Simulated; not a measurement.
# Pd4Bi2Y4, a composed functional: a self-consistent calculation at fixed positions

Program: an electronic-structure code (development build), plane waves with its own PAW datasets. The cell is a known structure type with other elements put in, at an estimated volume. It was generated, and needn't be a real material.

## Input

Lengths are in Å, energies in eV and positions fractional. Keys for the starting density, mixing and convergence are left out.

```yaml
crystal:
  lattice:
    - [0.0, 6.084771, 0.0]
    - [5.284568, -3.042386, 0.0]
    - [1.773625, 0.0, -7.973974]
  atoms:
    - { symbol: Pd, position: [0.25821, 0.2537, 0.99652] }
    - { symbol: Pd, position: [0.00451, 0.7463, 0.50348] }
    - { symbol: Pd, position: [0.74179, 0.7463, 0.00348] }
    - { symbol: Pd, position: [0.99549, 0.2537, 0.49652] }
    - { symbol: Bi, position: [0.11899, 0.0, 0.75] }
    - { symbol: Bi, position: [0.88101, 0.0, 0.25] }
    - { symbol: "Y", position: [0.48, 0.6998, 0.64933] }
    - { symbol: "Y", position: [0.7802, 0.3002, 0.85067] }
    - { symbol: "Y", position: [0.52, 0.3002, 0.35067] }
    - { symbol: "Y", position: [0.2198, 0.6998, 0.14933] }
kpoints:
  mp_grid: { grid: [2, 2, 1], shift: [0, 0, 0] }
magnetization:
  spin_polarized: false
scf:
  occupations: { method: gaussian, width: 0.1535 }
hamiltonian:
  pseudopotentials: { kind: paw }
  xc: { preset: r2scan0, exx: 0.173 }
basis:
  ecutwfc: 500
```

## Result

The hybrid ran on the mesh above. Its free energy and density were then corrected to a 4×4×3 mesh, by adding the change that an r2SCAN run showed between the two meshes.

- Free energy: -68203.3551 eV per cell, -6820.3355 eV per atom (its zero depends on the PAW datasets)
- Valence electrons: 146
- k-points at the start of the run: 3
- Spin: not polarised

Electrons near each atom are the smooth valence density's integral over a sphere (radii in Å: Pd 1.40, Bi 1.40, Y 1.40). The spheres may overlap, only waves up to 11 Å⁻¹ are summed, and the values aren't ionic charges.

| Atom | Electrons |
|---|---|
| Pd 1 | 17.38 |
| Pd 2 | 17.38 |
| Pd 3 | 17.38 |
| Pd 4 | 17.38 |
| Bi 5 | 13.02 |
| Bi 6 | 13.02 |
| Y 7 | 8.61 |
| Y 8 | 8.61 |
| Y 9 | 8.61 |
| Y 10 | 8.61 |

Long-wave Fourier components of the smooth valence density, as its integral over the cell times exp(-iG·r), in electrons:

| h k l | d, Å | Re | Im |
|---|---|---|---|
| 1 0 0 | 5.241 | 33.8 | 0.00 |
| 1 -1 0 | 5.241 | 33.8 | 0.00 |
| 0 1 0 | 5.159 | 12.0 | 0.00 |
| 1 0 1 | 4.620 | -15.5 | 0.00 |
| 1 -1 -1 | 4.620 | 15.5 | 0.00 |
| 1 -1 1 | 4.174 | 25.7 | 0.00 |
| 1 0 -1 | 4.174 | -25.7 | 0.00 |
| 0 0 2 | 3.987 | 27.7 | 0.00 |
| 0 1 2 | 3.549 | 6.60 | 0.00 |
| 1 -1 -2 | 3.357 | 2.81 | 0.00 |
| 1 0 2 | 3.357 | 2.81 | 0.00 |
| 2 -1 0 | 3.042 | -4.00 | 0.00 |
| 1 0 -2 | 3.017 | 22.9 | 0.00 |
| 1 -1 2 | 3.017 | 22.9 | 0.00 |

This state isn't known to be the ground state.
